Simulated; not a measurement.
# Al4H16Na4, r2SCAN: a self-consistent calculation at fixed positions

Program: an electronic-structure code (development build), plane waves with its own PAW datasets. The cell is strained, with displaced atoms. It was generated, and needn't be a real material.

## Input

Lengths are in Å, energies in eV and positions fractional. Keys for the starting density, mixing and convergence are left out.

```yaml
crystal:
  lattice:
    - [-2.283191, 2.544348, 5.558226]
    - [5.114393, 0.036693, 0.226276]
    - [2.356578, 7.904125, -5.645712]
  atoms:
    - { symbol: Al, position: [0.250948, 0.497053, 0.249806] }
    - { symbol: Al, position: [0.755339, 0.500625, 0.751327] }
    - { symbol: Al, position: [0.382686, 0.763024, 0.880397] }
    - { symbol: Al, position: [0.867311, 0.74914, 0.374699] }
    - { symbol: H, position: [0.334662, 0.907667, 0.981259] }
    - { symbol: H, position: [0.828031, 0.920741, 0.476707] }
    - { symbol: H, position: [0.250186, 0.289454, 0.401489] }
    - { symbol: H, position: [0.763817, 0.295288, 0.905724] }
    - { symbol: H, position: [0.197441, 0.43044, 0.839181] }
    - { symbol: H, position: [0.688124, 0.449278, 0.336524] }
    - { symbol: H, position: [0.026817, 0.581593, 0.162386] }
    - { symbol: H, position: [0.534365, 0.554174, 0.668072] }
    - { symbol: H, position: [0.289086, 0.359322, 0.135609] }
    - { symbol: H, position: [0.792424, 0.335205, 0.637269] }
    - { symbol: H, position: [0.369415, 0.964891, 0.719628] }
    - { symbol: H, position: [0.864845, 0.957764, 0.215761] }
    - { symbol: H, position: [0.423195, 0.806116, 0.279803] }
    - { symbol: H, position: [0.93363, 0.803996, 0.777644] }
    - { symbol: H, position: [0.104587, 0.687957, 0.455086] }
    - { symbol: H, position: [0.61003, 0.696153, 0.961424] }
    - { symbol: Na, position: [0.013607, 0.016448, 0.999579] }
    - { symbol: Na, position: [0.502305, 0.989573, 0.499609] }
    - { symbol: Na, position: [0.137267, 0.255069, 0.625752] }
    - { symbol: Na, position: [0.623093, 0.244047, 0.123409] }
kpoints:
  mp_grid: { grid: [3, 4, 2], shift: [0.0, 0.5, 0.5] }
magnetization:
  spin_polarized: false
scf:
  occupations: { method: fermi_dirac }
  lower_state_search: "off"
hamiltonian:
  pseudopotentials: { kind: paw }
  xc: r2scan
basis:
  ecutwfc: 500
```

## Result

- Free energy: -8375.3584 eV per cell, -348.9733 eV per atom (its zero depends on the PAW datasets)
- Energy extrapolated to zero smearing: -8375.3584 eV per cell
- Valence electrons: 64
- k-points at the start of the run: 12
- Spin: not polarised

Electrons near each atom are the smooth valence density's integral over a sphere (radii in Å: Al 1.40, H 0.66, Na 1.40). The spheres may overlap, only waves up to 11 Å⁻¹ are summed, and the values aren't ionic charges.

| Atom | Electrons |
|---|---|
| Al 1 | 2.45 |
| Al 2 | 2.45 |
| Al 3 | 2.39 |
| Al 4 | 2.37 |
| H 5 | 0.75 |
| H 6 | 0.72 |
| H 7 | 0.70 |
| H 8 | 0.69 |
| H 9 | 0.65 |
| H 10 | 0.69 |
| H 11 | 0.70 |
| H 12 | 0.74 |
| H 13 | 0.73 |
| H 14 | 0.70 |
| H 15 | 0.68 |
| H 16 | 0.68 |
| H 17 | 0.69 |
| H 18 | 0.69 |
| H 19 | 0.70 |
| H 20 | 0.71 |
| Na 21 | 8.17 |
| Na 22 | 8.16 |
| Na 23 | 8.17 |
| Na 24 | 8.16 |

Long-wave Fourier components of the smooth valence density, as the integral over the cell of the density times exp(-iG·r), in electrons:

| h k l | d, Å | Re | Im |
|---|---|---|---|
| 0 0 1 | 9.556 | 0.27 | -0.04 |
| 1 0 0 | 6.077 | -0.54 | -0.90 |
| 1 0 -1 | 5.676 | 0.06 | -0.53 |
| 0 1 0 | 4.814 | 10.8 | -10.9 |
| 0 0 2 | 4.778 | 11.1 | -11.0 |
| 1 0 1 | 4.713 | 11.2 | 10.1 |
| 0 1 1 | 4.583 | 0.77 | -1.43 |
| 1 -1 -1 | 4.503 | 9.94 | -11.3 |
| 1 -1 0 | 4.392 | 0.16 | 0.70 |
| 1 0 -2 | 4.192 | 0.21 | -0.77 |
| 0 1 -1 | 4.062 | -0.11 | -0.86 |
| 1 -1 -2 | 3.816 | -0.16 | 0.88 |
| 0 1 2 | 3.677 | 0.19 | -0.10 |
| 1 -1 1 | 3.621 | 0.20 | 0.02 |

This state isn't known to be the ground state.
